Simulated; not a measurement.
# Rh6P4Mg, r2SCAN: a self-consistent calculation at fixed positions

Program: an electronic-structure code (development build), plane waves with its own PAW datasets. The cell is strained, with displaced atoms. It was generated, and needn't be a real material.

## Input

Lengths are in Å, energies in eV and positions fractional. Keys for the starting density, mixing and convergence are left out.

```yaml
crystal:
  lattice:
    - [3.575424, 6.210372, -0.017328]
    - [-3.548206, 6.194658, -0.019818]
    - [0.001247, -0.010737, 3.539914]
  atoms:
    - { symbol: Rh, position: [0.187623, 0.622529, 0.504219] }
    - { symbol: Rh, position: [0.606329, 0.197603, 0.488786] }
    - { symbol: Rh, position: [0.199351, 0.183867, 0.510415] }
    - { symbol: Rh, position: [0.53387, 0.932842, 0.991586] }
    - { symbol: Rh, position: [0.933852, 0.532526, 0.003852] }
    - { symbol: Rh, position: [0.536593, 0.528329, 0.997474] }
    - { symbol: P, position: [0.325523, 0.33574, 0.009944] }
    - { symbol: Mg, position: [0.003549, 0.998321, 0.010563] }
    - { symbol: P, position: [0.8117, 0.376938, 0.509244] }
    - { symbol: P, position: [0.370878, 0.81742, 0.496148] }
    - { symbol: P, position: [0.810183, 0.818222, 0.487998] }
kpoints:
  mp_grid: { grid: [3, 3, 5], shift: [0.0, 0.0, 0.5] }
magnetization:
  spin_polarized: false
scf:
  occupations: { method: fermi_dirac }
  lower_state_search: "off"
hamiltonian:
  pseudopotentials: { kind: paw }
  xc: r2scan
basis:
  ecutwfc: 500
```

## Result

- Free energy: -43463.3775 eV per cell, -3951.2161 eV per atom (its zero depends on the PAW datasets)
- Energy extrapolated to zero smearing: -43463.2895 eV per cell
- Valence electrons: 132
- k-points at the start of the run: 23
- Spin: not polarised

Electrons near each atom are the smooth valence density's integral over a sphere (radii in Å: Rh 1.40, P 1.39, Mg 1.40). The spheres may overlap, only waves up to 11 Å⁻¹ are summed, and the values aren't ionic charges.

| Atom | Electrons |
|---|---|
| Rh 1 | 16.56 |
| Rh 2 | 16.56 |
| Rh 3 | 16.61 |
| Rh 4 | 16.53 |
| Rh 5 | 16.52 |
| Rh 6 | 16.49 |
| P 7 | 5.15 |
| Mg 8 | 8.86 |
| P 9 | 4.96 |
| P 10 | 5.06 |
| P 11 | 5.01 |

Long-wave Fourier components of the smooth valence density, as the integral over the cell of the density times exp(-iG·r), in electrons:

| h k l | d, Å | Re | Im |
|---|---|---|---|
| 1 1 0 | 6.202 | -9.19 | 4.65 |
| 1 0 0 | 6.189 | -9.63 | -5.46 |
| 0 1 0 | 6.166 | -8.36 | -4.51 |
| 2 1 0 | 3.583 | -8.32 | -0.34 |
| 1 2 0 | 3.569 | -9.98 | -0.38 |
| 1 -1 0 | 3.562 | -8.98 | -3.61 |
| 0 0 1 | 3.540 | 2.85 | 0.04 |
| 2 2 0 | 3.101 | 15.7 | 20.2 |
| 2 0 0 | 3.095 | 16.4 | -20.8 |
| 0 2 0 | 3.083 | 15.7 | -19.5 |
| 1 1 -1 | 3.082 | -6.34 | -17.4 |
| 1 0 -1 | 3.076 | -5.54 | 19.6 |
| 0 1 -1 | 3.075 | -5.40 | 17.9 |
| 1 0 1 | 3.070 | -3.00 | 18.6 |

This state isn't known to be the ground state.
